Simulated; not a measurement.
# Gd2Pd2K2O6, PBE +U: a self-consistent calculation at fixed positions

Program: an electronic-structure code (development build), plane waves with its own PAW datasets. The cell is strained, with displaced atoms. It was generated, and needn't be a real material.

## Input

Lengths are in Å, energies in eV and positions fractional. Keys for the starting density, mixing and convergence are left out.

```yaml
crystal:
  lattice:
    - [-0.023188, 3.976774, 0.00784]
    - [6.490011, -2.027002, 0.196879]
    - [1.596293, -0.025036, -7.04051]
  atoms:
    - { symbol: Gd, position: [0.658265, 0.284376, 0.914588], spin: 7.0 }
    - { symbol: Gd, position: [0.381541, 0.698158, 0.055471], spin: -7.0 }
    - { symbol: Pd, position: [0.972211, 0.00836, 0.237661], spin: 1.0 }
    - { symbol: Pd, position: [0.983557, 0.97327, 0.781159], spin: 1.0 }
    - { symbol: K, position: [0.380528, 0.686596, 0.599217] }
    - { symbol: K, position: [0.670901, 0.279985, 0.442141] }
    - { symbol: O, position: [0.857236, 0.653473, 0.870888] }
    - { symbol: O, position: [0.20273, 0.338889, 0.139972] }
    - { symbol: O, position: [0.441715, 0.979027, 0.808516] }
    - { symbol: O, position: [0.456104, 0.989894, 0.217278] }
    - { symbol: O, position: [0.140244, 0.31572, 0.736998] }
    - { symbol: O, position: [0.882194, 0.70375, 0.280617] }
kpoints:
  mp_grid: { grid: [5, 3, 3], shift: [0.0, 0.0, 0.5] }
magnetization:
  spin_polarized: true
scf:
  occupations: { method: fermi_dirac }
hamiltonian:
  pseudopotentials: { kind: paw }
  xc: pbe
  hubbard: { sites: [{ species: Gd, l: f, u_eff: 2.2 }], projectors: atomic }
basis:
  ecutwfc: 420
```

## Result

- Free energy: -39096.9726 eV per cell, -3258.0810 eV per atom (its zero depends on the PAW datasets)
- Energy extrapolated to zero smearing: -39096.9272 eV per cell
- Valence electrons: 126
- k-points at the start of the run: 23
- Spin: collinear
- Total spin moment of the cell: about 0.0 μB

Electrons near each atom are the smooth valence density's integral over a sphere (radii in Å: Gd 1.40, Pd 1.40, K 1.40, O 0.95). The spheres may overlap, only waves up to 11 Å⁻¹ are summed, and the values aren't ionic charges. The spin moments are the program's own, from other spheres that don't overlap.

| Atom | Electrons | Spin moment, μB |
|---|---|---|
| Gd 1 | 15.77 | 6.80 |
| Gd 2 | 15.75 | -6.82 |
| Pd 3 | 17.65 | 0.00 |
| Pd 4 | 17.75 | 0.00 |
| K 5 | 7.94 | 0.00 |
| K 6 | 7.89 | 0.00 |
| O 7 | 5.67 | 0.01 |
| O 8 | 5.61 | 0.00 |
| O 9 | 5.81 | 0.00 |
| O 10 | 5.68 | 0.00 |
| O 11 | 5.63 | -0.01 |
| O 12 | 5.60 | 0.01 |

Long-wave Fourier components of the smooth valence density, as its integral over the cell times exp(-iG·r), in electrons:

| h k l | d, Å | Re | Im |
|---|---|---|---|
| 0 0 1 | 7.087 | 28.6 | 3.70 |
| 0 1 0 | 6.362 | 20.4 | 2.14 |
| 0 1 1 | 5.259 | 5.42 | -0.33 |
| 0 1 -1 | 4.340 | -4.84 | 4.39 |
| 1 -1 0 | 3.807 | 5.61 | 3.31 |
| 1 0 0 | 3.784 | 5.66 | 2.32 |
| 0 0 2 | 3.543 | -22.5 | 6.57 |
| 1 -1 -1 | 3.443 | -7.23 | 4.09 |
| 1 0 1 | 3.413 | -6.35 | -2.45 |
| 0 1 2 | 3.382 | -19.6 | 4.35 |
| 1 -1 1 | 3.271 | 2.05 | -2.10 |
| 1 0 -1 | 3.268 | -2.84 | -0.91 |
| 0 2 0 | 3.181 | -5.57 | 1.31 |
| 0 2 1 | 3.134 | -11.6 | -2.42 |

This state isn't known to be the ground state.
